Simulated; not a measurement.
# Cd4C4O12, PBE: a self-consistent calculation at fixed positions

Program: an electronic-structure code (development build), plane waves with its own PAW datasets. The cell is a slab in vacuum. It was generated, and needn't be a real material.

## Input

Lengths are in Å, energies in eV and positions fractional. Keys for the starting density, mixing and convergence are left out.

```yaml
crystal:
  lattice:
    - [6.182132, 0.0, 0.0]
    - [-1.996731, -4.572313, 0.0]
    - [0.0, 0.0, 22.86495496]
  atoms:
    - { symbol: Cd, position: [0.121261, 0.739322, 0.42818557] }
    - { symbol: Cd, position: [0.281145, 0.326736, 0.61242389] }
    - { symbol: Cd, position: [0.512263, 0.436681, 0.34021194] }
    - { symbol: Cd, position: [0.714617, 0.03838, 0.51832361] }
    - { symbol: C, position: [0.842745, 0.115923, 0.38526594] }
    - { symbol: C, position: [0.999279, 0.694398, 0.57002565] }
    - { symbol: C, position: [0.414741, 0.391605, 0.47769914] }
    - { symbol: C, position: [0.606473, 0.984263, 0.6549829] }
    - { symbol: O, position: [0.93051, 0.388767, 0.47563538] }
    - { symbol: O, position: [0.076281, 0.940956, 0.65978806] }
    - { symbol: O, position: [0.903475, 0.884913, 0.47843614] }
    - { symbol: O, position: [0.081554, 0.481944, 0.65705717] }
    - { symbol: O, position: [0.826489, 0.589834, 0.38759189] }
    - { symbol: O, position: [0.001567, 0.182424, 0.57132385] }
    - { symbol: O, position: [0.325355, 0.095367, 0.38189346] }
    - { symbol: O, position: [0.493891, 0.678796, 0.56845924] }
    - { symbol: O, position: [0.311617, 0.607654, 0.38784958] }
    - { symbol: O, position: [0.516333, 0.186955, 0.56811966] }
    - { symbol: O, position: [0.395067, 0.873981, 0.47823254] }
    - { symbol: O, position: [0.600033, 0.476805, 0.6536599] }
kpoints:
  mp_grid: { grid: [3, 4, 1], shift: [0.0, 0.5, 0.0] }
magnetization:
  spin_polarized: false
scf:
  occupations: { method: fermi_dirac }
hamiltonian:
  pseudopotentials: { kind: paw }
  xc: pbe
basis:
  ecutwfc: 420
efield:
  axis: 3
  dipole_correction: true
  amplitude: 0.049
```

## Result

- Free energy: -40760.5112 eV per cell, -2038.0256 eV per atom (its zero depends on the PAW datasets)
- Energy extrapolated to zero smearing: -40760.2226 eV per cell
- Valence electrons: 168
- k-points at the start of the run: 6
- Spin: not polarised

Electrons near each atom are the smooth valence density's integral over a sphere (radii in Å: Cd 1.40, C 1.06, O 0.95). The spheres may overlap, only waves up to 11 Å⁻¹ are summed, and the values aren't ionic charges.

| Atom | Electrons |
|---|---|
| Cd 1 | 20.02 |
| Cd 2 | 19.68 |
| Cd 3 | 19.05 |
| Cd 4 | 19.68 |
| C 5 | 2.77 |
| C 6 | 2.71 |
| C 7 | 2.72 |
| C 8 | 2.67 |
| O 9 | 5.50 |
| O 10 | 5.23 |
| O 11 | 5.53 |
| O 12 | 5.29 |
| O 13 | 5.53 |
| O 14 | 5.57 |
| O 15 | 5.56 |
| O 16 | 5.45 |
| O 17 | 5.59 |
| O 18 | 5.44 |
| O 19 | 5.52 |
| O 20 | 5.28 |

Long-wave Fourier components of the smooth valence density, as the integral over the cell of the density times exp(-iG·r), in electrons:

| h k l | d, Å | Re | Im |
|---|---|---|---|
| 0 0 1 | 22.865 | -133 | -0.22 |
| 0 0 2 | 11.432 | 54.6 | 0.42 |
| 0 0 3 | 7.622 | 14.1 | -0.62 |
| 0 0 4 | 5.716 | -36.1 | 0.81 |
| 1 0 0 | 5.665 | -9.28 | -12.5 |
| 1 0 1 | 5.499 | 6.21 | 15.0 |
| 1 0 -1 | 5.499 | -0.35 | -0.80 |
| 1 0 2 | 5.076 | 7.68 | 4.57 |
| 1 0 -2 | 5.076 | 11.7 | 8.51 |
| 0 0 5 | 4.573 | 16.4 | -0.89 |
| 0 1 0 | 4.572 | -10.4 | -6.51 |
| 1 -1 0 | 4.560 | 9.56 | -1.20 |
| 1 0 3 | 4.547 | -20.5 | -38.6 |
| 1 0 -3 | 4.547 | -10.8 | -5.56 |

This state isn't known to be the ground state.
